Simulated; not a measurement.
# Ge2PrAu2, PBE +U: a self-consistent calculation at fixed positions

Program: an electronic-structure code (development build), plane waves with its own PAW datasets. The cell is a known structure type with other elements put in, then strained and with its atoms displaced. It was generated, and needn't be a real material.

## Input

Lengths are in Å, energies in eV and positions fractional. Keys for the starting density, mixing and convergence are left out.

```yaml
crystal:
  lattice:
    - [-0.033418, 4.316202, 0.032813]
    - [4.448434, -0.033418, -0.04175]
    - [2.255628, 2.103572, -5.095245]
  atoms:
    - { symbol: Ge, position: [0.35432, 0.379066, 0.248949] }
    - { symbol: Ge, position: [0.668905, 0.667286, 0.717867] }
    - { symbol: Pr, position: [0.993541, 0.975707, 0.009564] }
    - { symbol: Au, position: [0.743657, 0.26153, 0.488691] }
    - { symbol: Au, position: [0.237121, 0.762678, 0.514723] }
kpoints:
  mp_grid: { grid: [5, 5, 4], shift: [0.5, 0.0, 0.0] }
magnetization:
  spin_polarized: true
scf:
  occupations: { method: fermi_dirac, width: 0.0224 }
hamiltonian:
  pseudopotentials: { kind: paw }
  xc: pbe
  hubbard:
    projectors: all-electron-ortho-atomic
    sites: [{ species: Pr, l: f, u_eff: 5.62 }]
basis:
  ecutwfc: 420
```

## Result

- Free energy: -41824.2314 eV per cell, -8364.8463 eV per atom (its zero depends on the PAW datasets)
- Energy extrapolated to zero smearing: -41824.2306 eV per cell
- Valence electrons: 79
- k-points at the start of the run: 51
- Spin: collinear
- Total spin moment of the cell: about 2.0 μB

Electrons near each atom are the smooth valence density's integral over a sphere (radii in Å: Ge 1.40, Pr 1.40, Au 1.40). The spheres may overlap, only waves up to 11 Å⁻¹ are summed, and the values aren't ionic charges. The spin moments are the program's own, from other spheres that don't overlap.

| Atom | Electrons | Spin moment, μB |
|---|---|---|
| Ge 1 | 13.22 | -0.01 |
| Ge 2 | 13.44 | -0.01 |
| Pr 3 | 10.34 | 2.02 |
| Au 4 | 18.16 | -0.01 |
| Au 5 | 18.19 | -0.01 |

Eigenvalues of the Hubbard occupation matrices (spin up; spin down):

- Pr 3 4f: 0.00 0.01 0.01 0.01 0.01 1.00 1.00; 0.00 0.00 0.00 0.01 0.01 0.01 0.01

Long-wave Fourier components of the smooth valence density, as its integral over the cell times exp(-iG·r), in electrons:

| h k l | d, Å | Re | Im |
|---|---|---|---|
| 0 0 1 | 5.090 | -24.6 | -0.47 |
| 0 1 1 | 4.104 | -10.8 | 1.64 |
| 0 1 0 | 4.048 | -5.83 | 3.20 |
| 1 0 0 | 3.994 | -3.90 | 1.24 |
| 1 0 1 | 3.952 | -7.84 | -0.60 |
| 1 -1 0 | 3.121 | 1.41 | -2.54 |
| 1 1 1 | 3.074 | 0.71 | -0.80 |
| 0 1 2 | 2.722 | 22.1 | 0.68 |
| 1 -1 -1 | 2.689 | 22.1 | 2.95 |
| 1 0 -1 | 2.687 | 18.2 | -2.50 |
| 0 1 -1 | 2.674 | 20.8 | -2.89 |
| 1 0 2 | 2.648 | 14.0 | 1.22 |
| 1 1 2 | 2.634 | 27.1 | -0.45 |
| 1 -1 1 | 2.633 | 24.5 | 1.78 |

A later search on this cell and these settings reached a lower state, so the state above isn't the ground state. An open f shell has many self-consistent states, and a run often ends in a higher one.
